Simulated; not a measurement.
# GeS, LDA: a self-consistent calculation at fixed positions

Program: an electronic-structure code (development build), plane waves with its own PAW datasets. The cell is a known structure type with other elements put in, at an estimated volume, with no exact symmetry. It was generated, and needn't be a real material.

## Input

Lengths are in Å, energies in eV and positions fractional. Keys for the starting density, mixing and convergence are left out.

```yaml
crystal:
  lattice:
    - [-0.03556269, 2.62501775, 2.44639525]
    - [2.71331177, -0.10847131, 2.51930386]
    - [2.66363557, 2.64825015, -0.0587951]
  atoms:
    - { symbol: Ge, position: [0.965383, 0.047037, 0.011335] }
    - { symbol: S, position: [0.479702, 0.480327, 0.4804] }
kpoints:
  mp_grid: { grid: [6, 6, 6], shift: [0.0, 0.0, 0.0] }
magnetization:
  spin_polarized: false
scf:
  occupations: { method: tetrahedron }
  lower_state_search: "off"
hamiltonian:
  pseudopotentials: { kind: paw }
  xc: lda
basis:
  ecutwfc: 420
```

## Result

- Free energy: -5085.7040 eV per cell, -2542.8520 eV per atom (its zero depends on the PAW datasets)
- Valence electrons: 20
- k-points at the start of the run: 112
- Spin: not polarised

Electrons near each atom are the smooth valence density's integral over a sphere (radii in Å: Ge 1.40, S 1.32). The spheres may overlap, only waves up to 11 Å⁻¹ are summed, and the values aren't ionic charges.

| Atom | Electrons |
|---|---|
| Ge 1 | 12.83 |
| S 2 | 5.36 |

Long-wave Fourier components of the smooth valence density, as its integral over the cell times exp(-iG·r), in electrons:

| h k l | d, Å | Re | Im |
|---|---|---|---|
| 0 1 0 | 3.127 | 6.64 | -3.19 |
| 0 0 1 | 3.054 | 7.02 | -1.01 |
| 1 0 0 | 3.010 | 6.80 | 1.75 |
| 1 1 1 | 2.961 | 7.08 | -2.32 |
| 0 1 1 | 2.705 | 10.6 | -2.67 |
| 1 0 1 | 2.687 | 11.0 | 1.84 |
| 1 1 0 | 2.510 | 10.3 | -0.18 |
| 1 -1 0 | 1.937 | 6.91 | 3.48 |
| 0 1 -1 | 1.882 | 7.35 | -1.53 |
| 1 1 2 | 1.877 | 7.28 | -1.23 |
| 1 2 1 | 1.844 | 6.59 | -2.66 |
| 1 0 -1 | 1.836 | 7.01 | 1.94 |
| 2 1 1 | 1.790 | 6.99 | 0.66 |
| 1 -1 1 | 1.650 | 5.41 | 2.69 |

This state isn't known to be the ground state.
